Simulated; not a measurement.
# BrCl9Sb2, PBE: a self-consistent calculation at fixed positions

Program: an electronic-structure code (development build), plane waves with its own PAW datasets. The cell is a crystal's, with a point defect. It was generated, and needn't be a real material.

## Input

Lengths are in Å, energies in eV and positions fractional. Keys for the starting density, mixing and convergence are left out.

```yaml
crystal:
  lattice:
    - [3.69861, 6.476573, -0.053503]
    - [-3.948117, 6.620627, -0.039437]
    - [-0.015042, -0.057385, 8.344106]
  atoms:
    - { symbol: Br, position: [0.316446, 0.354128, 0.546543] }
    - { symbol: Cl, position: [0.67177, 0.65109, 0.007807] }
    - { symbol: Cl, position: [0.297495, 0.356692, 0.957069] }
    - { symbol: Cl, position: [0.693748, 0.683055, 0.454143] }
    - { symbol: Sb, position: [0.315832, 0.316733, 0.267546] }
    - { symbol: Sb, position: [0.670696, 0.68934, 0.767335] }
    - { symbol: Cl, position: [0.170968, 0.174448, 0.242072] }
    - { symbol: Cl, position: [0.837392, 0.355072, 0.727869] }
    - { symbol: Cl, position: [0.686115, 0.147348, 0.251699] }
    - { symbol: Cl, position: [0.871764, 0.822499, 0.748441] }
    - { symbol: Cl, position: [0.155836, 0.703205, 0.240899] }
    - { symbol: Cl, position: [0.313953, 0.845298, 0.760353] }
kpoints:
  mp_grid: { grid: [3, 3, 2], shift: [0.0, 0.0, 0.0] }
magnetization:
  spin_polarized: false
scf:
  occupations: { method: fermi_dirac, width: 0.0109 }
  lower_state_search: "off"
hamiltonian:
  pseudopotentials: { kind: paw }
  xc: pbe
basis:
  ecutwfc: 420
```

## Result

- Free energy: -25470.1702 eV per cell, -2122.5142 eV per atom (its zero depends on the PAW datasets)
- Energy extrapolated to zero smearing: -25470.1702 eV per cell
- Valence electrons: 100
- k-points at the start of the run: 10
- Spin: not polarised

Electrons near each atom are the smooth valence density's integral over a sphere (radii in Å: Br 1.40, Cl 1.28, Sb 1.40). The spheres may overlap, only waves up to 11 Å⁻¹ are summed, and the values aren't ionic charges.

| Atom | Electrons |
|---|---|
| Br 1 | 6.14 |
| Cl 2 | 6.47 |
| Cl 3 | 6.14 |
| Cl 4 | 6.13 |
| Sb 5 | 13.71 |
| Sb 6 | 13.66 |
| Cl 7 | 6.66 |
| Cl 8 | 6.25 |
| Cl 9 | 6.14 |
| Cl 10 | 6.27 |
| Cl 11 | 6.09 |
| Cl 12 | 6.20 |

Long-wave Fourier components of the smooth valence density, as its integral over the cell times exp(-iG·r), in electrons:

| h k l | d, Å | Re | Im |
|---|---|---|---|
| 0 0 1 | 8.343 | 0.47 | 1.31 |
| 0 1 0 | 6.712 | -16.6 | 2.67 |
| 1 1 0 | 6.545 | -23.2 | 0.07 |
| 1 0 0 | 6.494 | -11.6 | -1.29 |
| 0 1 -1 | 5.239 | 26.2 | 5.24 |
| 0 1 1 | 5.220 | -27.5 | -0.10 |
| 1 1 -1 | 5.185 | -22.5 | -2.51 |
| 1 0 -1 | 5.151 | 23.9 | 0.08 |
| 1 1 1 | 5.115 | 23.9 | -2.71 |
| 1 0 1 | 5.099 | -25.1 | -0.38 |
| 0 0 2 | 4.172 | -32.4 | 5.51 |
| 1 2 0 | 3.853 | 28.2 | 2.91 |
| 1 -1 0 | 3.821 | 28.5 | 0.00 |
| 2 1 0 | 3.729 | 27.3 | 2.07 |

This state isn't known to be the ground state.
